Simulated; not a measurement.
# Tm4S6, a composed functional: a self-consistent calculation at fixed positions

Program: an electronic-structure code (development build), plane waves with its own PAW datasets. The cell is disordered. It was generated, and needn't be a real material.

## Input

Lengths are in Å, energies in eV and positions fractional. Keys for the starting density, mixing and convergence are left out.

```yaml
crystal:
  lattice:
    - [6.600609, -1.048975, -0.006313]
    - [-1.312542, 5.81605, 0.963656]
    - [-0.59997, 0.366585, 7.241441]
  atoms:
    - { symbol: Tm, position: [0.748535, 0.40952, 0.838571] }
    - { symbol: Tm, position: [0.134621, 0.113001, 0.954535] }
    - { symbol: Tm, position: [0.81095, 0.125917, 0.317182] }
    - { symbol: Tm, position: [0.471013, 0.762659, 0.965059] }
    - { symbol: S, position: [0.289728, 0.196574, 0.345125] }
    - { symbol: S, position: [0.362039, 0.433701, 0.595152] }
    - { symbol: S, position: [0.836434, 0.651458, 0.199258] }
    - { symbol: S, position: [0.187005, 0.601719, 0.309652] }
    - { symbol: S, position: [0.400721, 0.866344, 0.5406] }
    - { symbol: S, position: [0.052438, 0.880614, 0.613805] }
kpoints:
  mp_grid: { grid: [3, 4, 3], shift: [0.0, 0.5, 0.0] }
magnetization:
  spin_polarized: false
scf:
  occupations: { method: fermi_dirac }
  lower_state_search: standard
hamiltonian:
  pseudopotentials: { kind: paw }
  xc: { exchange: r2scan, correlation: pbesol }
basis:
  ecutwfc: 500
```

## Result

- Free energy: -57188.5596 eV per cell, -5718.8560 eV per atom (its zero depends on the PAW datasets)
- Energy extrapolated to zero smearing: -57187.9252 eV per cell
- Valence electrons: 128
- k-points at the start of the run: 18
- Spin: not polarised

Electrons near each atom are the smooth valence density's integral over a sphere (radii in Å: Tm 1.40, S 1.32). The spheres may overlap, only waves up to 11 Å⁻¹ are summed, and the values aren't ionic charges.

| Atom | Electrons |
|---|---|
| Tm 1 | 20.74 |
| Tm 2 | 20.75 |
| Tm 3 | 20.70 |
| Tm 4 | 20.75 |
| S 5 | 5.26 |
| S 6 | 5.25 |
| S 7 | 5.25 |
| S 8 | 5.19 |
| S 9 | 5.25 |
| S 10 | 5.26 |

Long-wave Fourier components of the smooth valence density, as its integral over the cell times exp(-iG·r), in electrons:

| h k l | d, Å | Re | Im |
|---|---|---|---|
| 0 0 1 | 7.088 | 26.7 | 2.70 |
| 1 0 0 | 6.220 | 1.69 | 7.05 |
| 0 1 0 | 5.499 | 11.3 | -11.0 |
| 1 -1 0 | 5.123 | -0.06 | 12.1 |
| 0 1 1 | 4.860 | -4.60 | -11.3 |
| 1 0 -1 | 4.695 | -10.5 | 6.69 |
| 1 0 1 | 4.655 | -1.36 | -12.7 |
| 1 -1 -1 | 4.614 | -13.7 | -4.28 |
| 0 1 -1 | 3.965 | 3.07 | 20.7 |
| 1 -1 1 | 3.806 | 31.8 | 3.12 |
| 0 0 2 | 3.544 | 9.02 | 39.8 |
| 1 1 0 | 3.541 | 24.9 | -37.8 |
| 1 1 1 | 3.344 | 25.0 | -42.6 |
| 0 1 2 | 3.308 | 34.9 | 20.5 |

This state isn't known to be the ground state.
